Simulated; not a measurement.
# O8S2Hg4, PBE: a self-consistent calculation at fixed positions

Program: an electronic-structure code (development build), plane waves with its own PAW datasets. The cell is disordered. It was generated, and needn't be a real material.

## Input

Lengths are in Å, energies in eV and positions fractional. Keys for the starting density, mixing and convergence are left out.

```yaml
crystal:
  lattice:
    - [5.84613, 0.583097, 0.374932]
    - [-0.735775, 6.029529, -0.14281]
    - [0.778753, -1.025996, 6.825641]
  atoms:
    - { symbol: O, position: [0.147993, 0.36026, 0.092449] }
    - { symbol: O, position: [0.867156, 0.425341, 0.914764] }
    - { symbol: O, position: [0.787559, 0.600917, 0.534236] }
    - { symbol: O, position: [0.261359, 0.809056, 0.718576] }
    - { symbol: S, position: [0.610599, 0.259684, 0.681063] }
    - { symbol: S, position: [0.808259, 0.24327, 0.294758] }
    - { symbol: O, position: [0.469162, 0.450237, 0.196852] }
    - { symbol: O, position: [0.248902, 0.509764, 0.836775] }
    - { symbol: O, position: [0.399215, 0.482911, 0.515889] }
    - { symbol: O, position: [0.893631, 0.839778, 0.793258] }
    - { symbol: Hg, position: [0.01205, 0.785699, 0.141121] }
    - { symbol: Hg, position: [0.524323, 0.858966, 0.389825] }
    - { symbol: Hg, position: [0.46457, 0.032112, 0.007989] }
    - { symbol: Hg, position: [0.103556, 0.161361, 0.600326] }
kpoints:
  mp_grid: { grid: [3, 3, 3], shift: [0.5, 0.5, 0.0] }
magnetization:
  spin_polarized: false
scf:
  occupations: { method: fermi_dirac }
  lower_state_search: "off"
hamiltonian:
  pseudopotentials: { kind: paw }
  xc: pbe
basis:
  ecutwfc: 420
```

## Result

- Free energy: -61561.7716 eV per cell, -4397.2694 eV per atom (its zero depends on the PAW datasets)
- Energy extrapolated to zero smearing: -61561.5631 eV per cell
- Valence electrons: 140
- k-points at the start of the run: 14
- Spin: not polarised

Electrons near each atom are the smooth valence density's integral over a sphere (radii in Å: O 0.95, S 1.32, Hg 1.40). The spheres may overlap, only waves up to 11 Å⁻¹ are summed, and the values aren't ionic charges.

| Atom | Electrons |
|---|---|
| O 1 | 5.19 |
| O 2 | 5.20 |
| O 3 | 5.19 |
| O 4 | 5.21 |
| S 5 | 4.79 |
| S 6 | 4.78 |
| O 7 | 5.19 |
| O 8 | 5.18 |
| O 9 | 5.18 |
| O 10 | 5.17 |
| Hg 11 | 18.30 |
| Hg 12 | 18.35 |
| Hg 13 | 18.31 |
| Hg 14 | 18.28 |

Long-wave Fourier components of the smooth valence density, as the integral over the cell of the density times exp(-iG·r), in electrons:

| h k l | d, Å | Re | Im |
|---|---|---|---|
| 0 0 1 | 6.743 | 1.12 | -3.88 |
| 0 1 0 | 5.973 | 16.7 | 7.21 |
| 1 0 0 | 5.812 | -2.40 | -12.4 |
| 0 1 -1 | 4.939 | -13.7 | 5.83 |
| 1 0 1 | 4.792 | 13.4 | 6.57 |
| 1 1 0 | 4.178 | -15.4 | -3.79 |
| 1 -1 0 | 4.153 | -3.31 | -2.11 |
| 0 1 1 | 4.115 | 16.0 | 0.08 |
| 1 0 -1 | 4.095 | -2.23 | -13.4 |
| 1 -1 1 | 3.988 | -21.5 | -16.2 |
| 1 1 -1 | 3.574 | -16.5 | 23.0 |
| 1 1 1 | 3.530 | -0.24 | 30.7 |
| 0 0 2 | 3.372 | 11.9 | -16.1 |
| 1 -1 -1 | 3.210 | -18.5 | -24.3 |

This state isn't known to be the ground state.
